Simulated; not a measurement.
# TiPbO3, a composed functional: a self-consistent calculation at fixed positions

Program: an electronic-structure code (development build), plane waves with its own PAW datasets. The cell matches entry 1525905 of the Crystallography Open Database, at 1.047 times its volume per atom.

## Input

Lengths are in Å, energies in eV and positions fractional. Keys for the starting density, mixing and convergence are left out.

```yaml
crystal:
  lattice:
    - [3.9609229, 0.0, 0.0]
    - [0.0, 3.9609229, 0.0]
    - [0.0, 0.0, 4.21552058]
  atoms:
    - { symbol: Ti, position: [0.0, 0.0, 0.0337] }
    - { symbol: Pb, position: [0.5, 0.5, 0.5] }
    - { symbol: O, position: [0.0, 0.0, 0.6088] }
    - { symbol: O, position: [0.5, 0.0, 0.1123] }
    - { symbol: O, position: [0.0, 0.5, 0.1123] }
kpoints:
  mp_grid: { grid: [5, 5, 4], shift: [0.5, 0.5, 0.0] }
magnetization:
  spin_polarized: false
scf:
  occupations: { method: fermi_dirac }
  lower_state_search: "off"
hamiltonian:
  pseudopotentials: { kind: paw }
  xc: { exchange: { b88: 0.58, rpw86: 0.42 }, correlation: lyp }
basis:
  ecutwfc: 420
```

## Result

- Free energy: -16182.5285 eV per cell, -3236.5057 eV per atom (its zero depends on the PAW datasets)
- Energy extrapolated to zero smearing: -16182.5285 eV per cell
- Valence electrons: 44
- k-points at the start of the run: 18
- Spin: not polarised

Electrons near each atom are the smooth valence density's integral over a sphere (radii in Å: Ti 1.40, Pb 1.40, O 0.95). The spheres may overlap, only waves up to 11 Å⁻¹ are summed, and the values aren't ionic charges.

| Atom | Electrons |
|---|---|
| Ti 1 | 11.78 |
| Pb 2 | 11.80 |
| O 3 | 5.69 |
| O 4 | 5.70 |
| O 5 | 5.70 |

Long-wave Fourier components of the smooth valence density, as its integral over the cell times exp(-iG·r), in electrons:

| h k l | d, Å | Re | Im |
|---|---|---|---|
| 0 0 1 | 4.215 | 2.88 | -5.31 |
| 0 1 0 | 3.961 | 4.36 | 0.00 |
| 1 0 0 | 3.961 | 4.36 | 0.00 |
| 0 1 1 | 2.887 | 10.5 | 1.32 |
| 0 1 -1 | 2.887 | 10.5 | -1.32 |
| 1 0 1 | 2.887 | 10.5 | 1.32 |
| 1 0 -1 | 2.887 | 10.5 | -1.32 |
| 1 1 0 | 2.801 | 9.36 | 0.00 |
| 1 -1 0 | 2.801 | 9.36 | 0.00 |
| 1 1 1 | 2.333 | -8.34 | 5.95 |
| 1 1 -1 | 2.333 | -8.34 | -5.95 |
| 1 -1 1 | 2.333 | -8.34 | 5.95 |
| 1 -1 -1 | 2.333 | -8.34 | -5.95 |
| 0 0 2 | 2.108 | 11.0 | -11.8 |

This state isn't known to be the ground state.
